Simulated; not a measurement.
# CaN2C, a composed functional: a self-consistent calculation at fixed positions

Program: an electronic-structure code (development build), plane waves with its own PAW datasets. The cell is a known structure type with other elements put in, at an estimated volume. It was generated, and needn't be a real material.

## Input

Lengths are in Å, energies in eV and positions fractional. Keys for the starting density, mixing and convergence are left out.

```yaml
crystal:
  lattice:
    - [1.91499, 3.316857, 0.0]
    - [-1.91499, 3.316857, 0.0]
    - [-1.91499, 1.105616, 4.82876]
  atoms:
    - { symbol: Ca, position: [0.5, 0.0, 0.5001] }
    - { symbol: "N", position: [0.082, 0.836, 0.246] }
    - { symbol: "N", position: [0.918, 0.164, 0.754] }
    - { symbol: C, position: [0.0, 0.0, 0.0] }
kpoints:
  mp_grid: { grid: [4, 4, 2], shift: [0, 0, 0] }
magnetization:
  spin_polarized: false
scf:
  occupations: { method: fermi_dirac }
hamiltonian:
  pseudopotentials: { kind: paw }
  xc:
    exchange: pbe
    correlation: pbe
    exx: { coeff: 0.46, omega: 0.325 }
basis:
  ecutwfc: 420
```

## Result

The hybrid ran on the mesh above. Its free energy and density were then corrected to a 6×6×4 mesh, by adding the change that a PBE run showed between the two meshes.

- Free energy: -2840.1272 eV per cell, -710.0318 eV per atom (its zero depends on the PAW datasets)
- Valence electrons: 24
- k-points at the start of the run: 14
- Spin: not polarised

Electrons near each atom are the smooth valence density's integral over a sphere (radii in Å: Ca 1.40, N 1.02, C 1.06). The spheres may overlap, only waves up to 11 Å⁻¹ are summed, and the values aren't ionic charges.

| Atom | Electrons |
|---|---|
| Ca 1 | 8.38 |
| N 2 | 5.48 |
| N 3 | 5.48 |
| C 4 | 5.54 |

Long-wave Fourier components of the smooth valence density, as its integral over the cell times exp(-iG·r), in electrons:

| h k l | d, Å | Re | Im |
|---|---|---|---|
| 0 0 1 | 4.829 | -4.37 | 0.00 |
| 0 1 1 | 3.233 | 2.89 | 0.00 |
| 1 1 0 | 3.233 | 2.89 | 0.00 |
| 1 0 0 | 3.233 | 2.89 | 0.00 |
| 0 1 0 | 3.016 | 11.4 | 0.00 |
| 1 1 1 | 3.016 | 11.4 | 0.00 |
| 1 0 -1 | 3.016 | 11.4 | 0.00 |
| 1 0 1 | 2.446 | 3.56 | 0.00 |
| 1 1 -1 | 2.446 | 3.56 | 0.00 |
| 0 1 2 | 2.446 | 3.56 | -0.01 |
| 0 0 2 | 2.414 | 0.43 | -0.01 |
| 0 1 -1 | 2.182 | -6.92 | 0.00 |
| 1 0 -2 | 2.182 | -6.92 | -0.01 |
| 1 1 2 | 2.182 | -6.92 | 0.01 |

This state isn't known to be the ground state.
